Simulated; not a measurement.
# Ba5Mn2Sb4O2, r2SCAN: a self-consistent calculation at fixed positions

Program: an electronic-structure code (development build), plane waves with its own PAW datasets. The cell is a known structure type with other elements put in, then strained and with its atoms displaced. It was generated, and needn't be a real material.

## Input

Lengths are in Å, energies in eV and positions fractional. Keys for the starting density, mixing and convergence are left out.

```yaml
crystal:
  lattice:
    - [-0.020321, 4.987899, -0.273003]
    - [8.673587, -2.529511, 0.375857]
    - [-0.607146, 2.99485, -9.403293]
  atoms:
    - { symbol: Ba, position: [0.000182, 0.324113, 0.281227] }
    - { symbol: Ba, position: [0.981728, 0.640371, 0.68623] }
    - { symbol: Ba, position: [0.318034, 0.957591, 0.351511] }
    - { symbol: Ba, position: [0.721094, 0.049343, 0.649795] }
    - { symbol: Ba, position: [0.990826, 0.01332, 0.00981] }
    - { symbol: Mn, position: [0.277454, 0.423925, 0.878521] }
    - { symbol: Mn, position: [0.744553, 0.605338, 0.120716] }
    - { symbol: Sb, position: [0.411913, 0.752059, 0.011368] }
    - { symbol: Sb, position: [0.610056, 0.295094, 0.972166] }
    - { symbol: Sb, position: [0.404758, 0.349916, 0.558175] }
    - { symbol: Sb, position: [0.65943, 0.66224, 0.424234] }
    - { symbol: O, position: [0.099755, 0.947348, 0.712751] }
    - { symbol: O, position: [0.849052, 0.04311, 0.321605] }
kpoints:
  mp_grid: { grid: [4, 2, 2], shift: [0.0, 0.0, 0.0] }
magnetization:
  spin_polarized: false
scf:
  occupations: { method: fermi_dirac }
  lower_state_search: "off"
hamiltonian:
  pseudopotentials: { kind: paw }
  xc: r2scan
basis:
  ecutwfc: 500
```

## Result

- Free energy: -64769.4008 eV per cell, -4982.2616 eV per atom (its zero depends on the PAW datasets)
- Energy extrapolated to zero smearing: -64769.1750 eV per cell
- Valence electrons: 152
- k-points at the start of the run: 12
- Spin: not polarised

Electrons near each atom are the smooth valence density's integral over a sphere (radii in Å: Ba 1.40, Mn 1.40, Sb 1.40, O 0.95). The spheres may overlap, only waves up to 11 Å⁻¹ are summed, and the values aren't ionic charges.

| Atom | Electrons |
|---|---|
| Ba 1 | 7.40 |
| Ba 2 | 7.36 |
| Ba 3 | 7.39 |
| Ba 4 | 7.35 |
| Ba 5 | 7.40 |
| Mn 6 | 13.95 |
| Mn 7 | 13.92 |
| Sb 8 | 13.12 |
| Sb 9 | 13.15 |
| Sb 10 | 13.12 |
| Sb 11 | 13.11 |
| O 12 | 5.56 |
| O 13 | 5.62 |

Long-wave Fourier components of the smooth valence density, as its integral over the cell times exp(-iG·r), in electrons:

| h k l | d, Å | Re | Im |
|---|---|---|---|
| 0 0 1 | 9.206 | 12.3 | -0.46 |
| 0 1 0 | 8.630 | -16.3 | 1.62 |
| 0 1 -1 | 6.605 | -19.5 | 3.59 |
| 0 1 1 | 6.027 | 1.59 | -1.35 |
| 1 -1 1 | 4.771 | -8.51 | 2.68 |
| 1 0 1 | 4.711 | 16.0 | -3.43 |
| 0 0 2 | 4.603 | 23.8 | 3.20 |
| 1 0 0 | 4.534 | -15.5 | 7.41 |
| 1 -1 0 | 4.481 | 25.9 | -1.79 |
| 0 2 0 | 4.315 | -0.16 | 3.46 |
| 0 1 -2 | 4.225 | -21.3 | 0.31 |
| 0 2 -1 | 4.052 | 9.01 | 0.02 |
| 1 -1 2 | 4.028 | -7.39 | -2.32 |
| 1 0 2 | 3.920 | -21.4 | -3.40 |

This state isn't known to be the ground state.
